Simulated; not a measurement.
# Sc3Ag3Sn3, r2SCAN: a self-consistent calculation at fixed positions

Program: an electronic-structure code (development build), plane waves with its own PAW datasets. The cell matches entry 4307156 of the Crystallography Open Database, at 1.002 times its volume per atom.

## Input

Lengths are in Å, energies in eV and positions fractional. Keys for the starting density, mixing and convergence are left out.

```yaml
crystal:
  lattice:
    - [3.543641, 6.137765, 0.0]
    - [-3.543641, 6.137765, 0.0]
    - [0.0, 0.0, 4.342236]
  atoms:
    - { symbol: Sc, position: [0.5618, 0.4382, 0.5] }
    - { symbol: Sc, position: [0.4382, 0.0, 0.5] }
    - { symbol: Sc, position: [0.0, 0.5618, 0.5] }
    - { symbol: Ag, position: [0.2434, 0.7566, 0.0] }
    - { symbol: Ag, position: [0.7566, 0.0, 0.0] }
    - { symbol: Ag, position: [0.0, 0.2434, 0.0] }
    - { symbol: Sn, position: [0.6667, 0.6666, 0.0] }
    - { symbol: Sn, position: [0.3333, 0.3334, 0.0] }
    - { symbol: Sn, position: [0.0, 0.0, 0.5] }
kpoints:
  mp_grid: { grid: [3, 3, 4], shift: [0.0, 0.0, 0.5] }
magnetization:
  spin_polarized: false
scf:
  occupations: { method: fermi_dirac }
  lower_state_search: "off"
hamiltonian:
  pseudopotentials: { kind: paw }
  xc: r2scan
basis:
  ecutwfc: 500
```

## Result

- Free energy: -47353.9901 eV per cell, -5261.5545 eV per atom (its zero depends on the PAW datasets)
- Energy extrapolated to zero smearing: -47353.9521 eV per cell
- Valence electrons: 132
- k-points at the start of the run: 8
- Spin: not polarised

Electrons near each atom are the smooth valence density's integral over a sphere (radii in Å: Sc 1.40, Ag 1.40, Sn 1.40). The spheres may overlap, only waves up to 11 Å⁻¹ are summed, and the values aren't ionic charges.

| Atom | Electrons |
|---|---|
| Sc 1 | 9.38 |
| Sc 2 | 9.38 |
| Sc 3 | 9.38 |
| Ag 4 | 18.22 |
| Ag 5 | 18.22 |
| Ag 6 | 18.22 |
| Sn 7 | 12.52 |
| Sn 8 | 12.52 |
| Sn 9 | 12.44 |

Long-wave Fourier components of the smooth valence density, as its integral over the cell times exp(-iG·r), in electrons:

| h k l | d, Å | Re | Im |
|---|---|---|---|
| 0 1 0 | 6.138 | 10.5 | 0.00 |
| 1 0 0 | 6.138 | 10.5 | 0.00 |
| 1 1 0 | 6.138 | 10.5 | 0.00 |
| 0 0 1 | 4.342 | 32.7 | 0.00 |
| 0 1 1 | 3.545 | 2.60 | 0.00 |
| 0 1 -1 | 3.545 | 2.60 | 0.00 |
| 1 0 1 | 3.545 | 2.61 | 0.00 |
| 1 0 -1 | 3.545 | 2.61 | 0.00 |
| 1 1 1 | 3.545 | 2.61 | 0.00 |
| 1 1 -1 | 3.545 | 2.61 | 0.00 |
| 1 2 0 | 3.544 | 7.12 | 16.6 |
| 1 -1 0 | 3.544 | 7.12 | 16.6 |
| 2 1 0 | 3.544 | 7.12 | -16.6 |
| 0 2 0 | 3.069 | 2.60 | 0.00 |

This state isn't known to be the ground state.
